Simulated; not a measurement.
# Er2Ru4Si2C2, r2SCAN: a self-consistent calculation at fixed positions

Program: an electronic-structure code (development build), plane waves with its own PAW datasets. The cell is a known structure type with other elements put in, then strained and with its atoms displaced. It was generated, and needn't be a real material.

## Input

Lengths are in Å, energies in eV and positions fractional. Keys for the starting density, mixing and convergence are left out.

```yaml
crystal:
  lattice:
    - [3.756516, -0.017744, -0.070745]
    - [1.903899, -5.583328, -0.226617]
    - [0.132198, -0.24731, -6.970692]
  atoms:
    - { symbol: Er, position: [0.054308, 0.893777, 0.756214] }
    - { symbol: Er, position: [0.979947, 0.075781, 0.265378] }
    - { symbol: Ru, position: [0.643424, 0.674432, 0.450548] }
    - { symbol: Ru, position: [0.314896, 0.326177, 0.931585] }
    - { symbol: Ru, position: [0.3278, 0.336548, 0.546931] }
    - { symbol: Ru, position: [0.67794, 0.672715, 0.067371] }
    - { symbol: Si, position: [0.756516, 0.467721, 0.750337] }
    - { symbol: Si, position: [0.24697, 0.526944, 0.240519] }
    - { symbol: C, position: [0.503075, 0.009439, 0.008536] }
    - { symbol: C, position: [0.501228, 0.003075, 0.492436] }
kpoints:
  mp_grid: { grid: [5, 3, 3], shift: [0.0, 0.0, 0.5] }
magnetization:
  spin_polarized: false
scf:
  occupations: { method: fermi_dirac, width: 0.0189 }
  lower_state_search: standard
hamiltonian:
  pseudopotentials: { kind: paw }
  xc: r2scan
basis:
  ecutwfc: 500
```

## Result

- Free energy: -49542.5309 eV per cell, -4954.2531 eV per atom (its zero depends on the PAW datasets)
- Energy extrapolated to zero smearing: -49542.4989 eV per cell
- Valence electrons: 124
- k-points at the start of the run: 23
- Spin: not polarised

Electrons near each atom are the smooth valence density's integral over a sphere (radii in Å: Er 1.40, Ru 1.40, Si 1.40, C 1.06). The spheres may overlap, only waves up to 11 Å⁻¹ are summed, and the values aren't ionic charges.

| Atom | Electrons |
|---|---|
| Er 1 | 20.01 |
| Er 2 | 20.07 |
| Ru 3 | 15.71 |
| Ru 4 | 15.78 |
| Ru 5 | 15.66 |
| Ru 6 | 15.70 |
| Si 7 | 4.12 |
| Si 8 | 4.11 |
| C 9 | 4.08 |
| C 10 | 4.02 |

Long-wave Fourier components of the smooth valence density, as its integral over the cell times exp(-iG·r), in electrons:

| h k l | d, Å | Re | Im |
|---|---|---|---|
| 0 0 1 | 6.955 | -2.23 | -0.42 |
| 0 1 0 | 5.564 | 7.20 | 3.12 |
| 0 1 1 | 4.500 | -2.49 | -1.49 |
| 0 1 -1 | 4.205 | 2.45 | 2.92 |
| 1 1 0 | 3.565 | 1.45 | -1.02 |
| 1 0 0 | 3.550 | 4.30 | -4.59 |
| 0 0 2 | 3.477 | 3.15 | 4.46 |
| 1 1 1 | 3.250 | -22.8 | 1.05 |
| 1 0 1 | 3.179 | 19.0 | 0.72 |
| 1 0 -1 | 3.145 | -14.9 | 0.18 |
| 1 1 -1 | 3.101 | 16.1 | 1.01 |
| 0 1 2 | 3.045 | -27.1 | 1.32 |
| 0 1 -2 | 2.861 | -33.9 | -5.92 |
| 0 2 0 | 2.782 | -2.72 | 2.46 |

This state isn't known to be the ground state.
